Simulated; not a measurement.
# I3Cs, r2SCAN: a self-consistent calculation at fixed positions

Program: an electronic-structure code (development build), plane waves with its own PAW datasets. The cell is a crystal's, with a point defect. It was generated, and needn't be a real material.

## Input

Lengths are in Å, energies in eV and positions fractional. Keys for the starting density, mixing and convergence are left out.

```yaml
crystal:
  lattice:
    - [4.114099, 2.248045, 3.350727]
    - [-4.167256, 2.310286, 3.371078]
    - [0.027324, -4.595648, 3.386355]
  atoms:
    - { symbol: I, position: [0.520288, 0.081935, 0.474777] }
    - { symbol: I, position: [0.480949, 0.529394, 0.972597] }
    - { symbol: I, position: [0.978861, 0.534932, 0.477257] }
    - { symbol: Cs, position: [0.973854, 0.997425, 0.054849] }
kpoints:
  mp_grid: { grid: [3, 3, 3], shift: [0.5, 0.5, 0.5] }
magnetization:
  spin_polarized: false
scf:
  occupations: { method: fermi_dirac }
  lower_state_search: "off"
hamiltonian:
  pseudopotentials: { kind: paw }
  xc: r2scan
basis:
  ecutwfc: 500
```

## Result

- Free energy: -28272.3103 eV per cell, -7068.0776 eV per atom (its zero depends on the PAW datasets)
- Energy extrapolated to zero smearing: -28272.1972 eV per cell
- Valence electrons: 60
- k-points at the start of the run: 14
- Spin: not polarised

Electrons near each atom are the smooth valence density's integral over a sphere (radii in Å: I 1.40, Cs 1.40). The spheres may overlap, only waves up to 11 Å⁻¹ are summed, and the values aren't ionic charges.

| Atom | Electrons |
|---|---|
| I 1 | 14.97 |
| I 2 | 14.95 |
| I 3 | 14.96 |
| Cs 4 | 6.69 |

Long-wave Fourier components of the smooth valence density, as its integral over the cell times exp(-iG·r), in electrons:

| h k l | d, Å | Re | Im |
|---|---|---|---|
| 0 1 0 | 5.834 | -9.43 | -1.20 |
| 1 0 0 | 5.758 | -8.14 | 3.07 |
| 0 0 1 | 5.704 | -8.40 | -4.02 |
| 1 -1 0 | 4.140 | -6.72 | -4.60 |
| 1 0 1 | 4.125 | -6.85 | -7.53 |
| 0 1 1 | 4.123 | -7.31 | 2.03 |
| 1 1 0 | 4.058 | -5.42 | 8.62 |
| 0 1 -1 | 4.036 | -5.42 | 9.37 |
| 1 0 -1 | 3.984 | -8.86 | -0.46 |
| 1 1 1 | 3.369 | 35.5 | -3.95 |
| 1 -1 1 | 3.366 | 32.5 | 15.3 |
| 1 -1 -1 | 3.335 | 35.5 | 7.90 |
| 1 1 -1 | 3.247 | 31.4 | -11.0 |
| 0 2 0 | 2.917 | 25.9 | -16.1 |

This state isn't known to be the ground state.
